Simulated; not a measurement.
# O6NiSr2Mo, a composed functional: a self-consistent calculation at fixed positions

Program: an electronic-structure code (development build), plane waves with its own PAW datasets. The cell is strained, with displaced atoms. It was generated, and needn't be a real material.

## Input

Lengths are in Å, energies in eV and positions fractional. Keys for the starting density, mixing and convergence are left out.

```yaml
crystal:
  lattice:
    - [-0.041638, 3.943736, 4.032691]
    - [3.974034, -0.027555, 4.018608]
    - [4.011499, 3.967118, -0.065019]
  atoms:
    - { symbol: O, position: [0.755069, 0.246621, 0.248261] }
    - { symbol: O, position: [0.252121, 0.749079, 0.240496] }
    - { symbol: O, position: [0.249411, 0.755672, 0.747442] }
    - { symbol: O, position: [0.751454, 0.251154, 0.752682] }
    - { symbol: O, position: [0.251749, 0.243552, 0.751216] }
    - { symbol: O, position: [0.76078, 0.741056, 0.244174] }
    - { symbol: Ni, position: [0.506269, 0.489186, 0.505345] }
    - { symbol: Sr, position: [0.244962, 0.264376, 0.242281] }
    - { symbol: Sr, position: [0.743966, 0.745344, 0.754498] }
    - { symbol: Mo, position: [0.00275, 0.004323, 0.994158] }
kpoints:
  mp_grid: { grid: [4, 4, 4], shift: [0.5, 0.5, 0.0] }
magnetization:
  spin_polarized: false
scf:
  occupations: { method: fermi_dirac }
  lower_state_search: "off"
hamiltonian:
  pseudopotentials: { kind: paw }
  xc:
    exchange: { pbe: { weight: 1.0, kappa: 1.164, mu: 0.1331 } }
    correlation: pbe
basis:
  ecutwfc: 420
```

## Result

- Free energy: -21060.4604 eV per cell, -2106.0460 eV per atom (its zero depends on the PAW datasets)
- Energy extrapolated to zero smearing: -21060.3930 eV per cell
- Valence electrons: 88
- k-points at the start of the run: 32
- Spin: not polarised

Electrons near each atom are the smooth valence density's integral over a sphere (radii in Å: O 0.95, Ni 1.38, Sr 1.40, Mo 1.40). The spheres may overlap, only waves up to 11 Å⁻¹ are summed, and the values aren't ionic charges.

| Atom | Electrons |
|---|---|
| O 1 | 5.64 |
| O 2 | 5.64 |
| O 3 | 5.64 |
| O 4 | 5.67 |
| O 5 | 5.65 |
| O 6 | 5.62 |
| Ni 7 | 17.92 |
| Sr 8 | 7.99 |
| Sr 9 | 7.99 |
| Mo 10 | 13.23 |

Long-wave Fourier components of the smooth valence density, as its integral over the cell times exp(-iG·r), in electrons:

| h k l | d, Å | Re | Im |
|---|---|---|---|
| 0 0 1 | 4.682 | -4.11 | 0.89 |
| 1 0 0 | 4.646 | -4.84 | 0.42 |
| 0 1 0 | 4.625 | -5.93 | -1.28 |
| 1 1 1 | 4.583 | -4.45 | 0.02 |
| 1 1 0 | 4.057 | 22.6 | -0.49 |
| 0 1 1 | 4.013 | 22.5 | 1.67 |
| 1 0 1 | 3.969 | 22.5 | -1.83 |
| 1 0 -1 | 2.882 | 20.4 | 0.18 |
| 0 1 -1 | 2.855 | 20.1 | 0.24 |
| 1 2 1 | 2.826 | 20.0 | 0.02 |
| 1 -1 0 | 2.824 | 19.9 | -1.38 |
| 1 1 2 | 2.820 | 20.1 | -0.08 |
| 2 1 1 | 2.819 | 20.0 | -0.37 |
| 1 1 -1 | 2.461 | -7.08 | -1.26 |

This state isn't known to be the ground state.
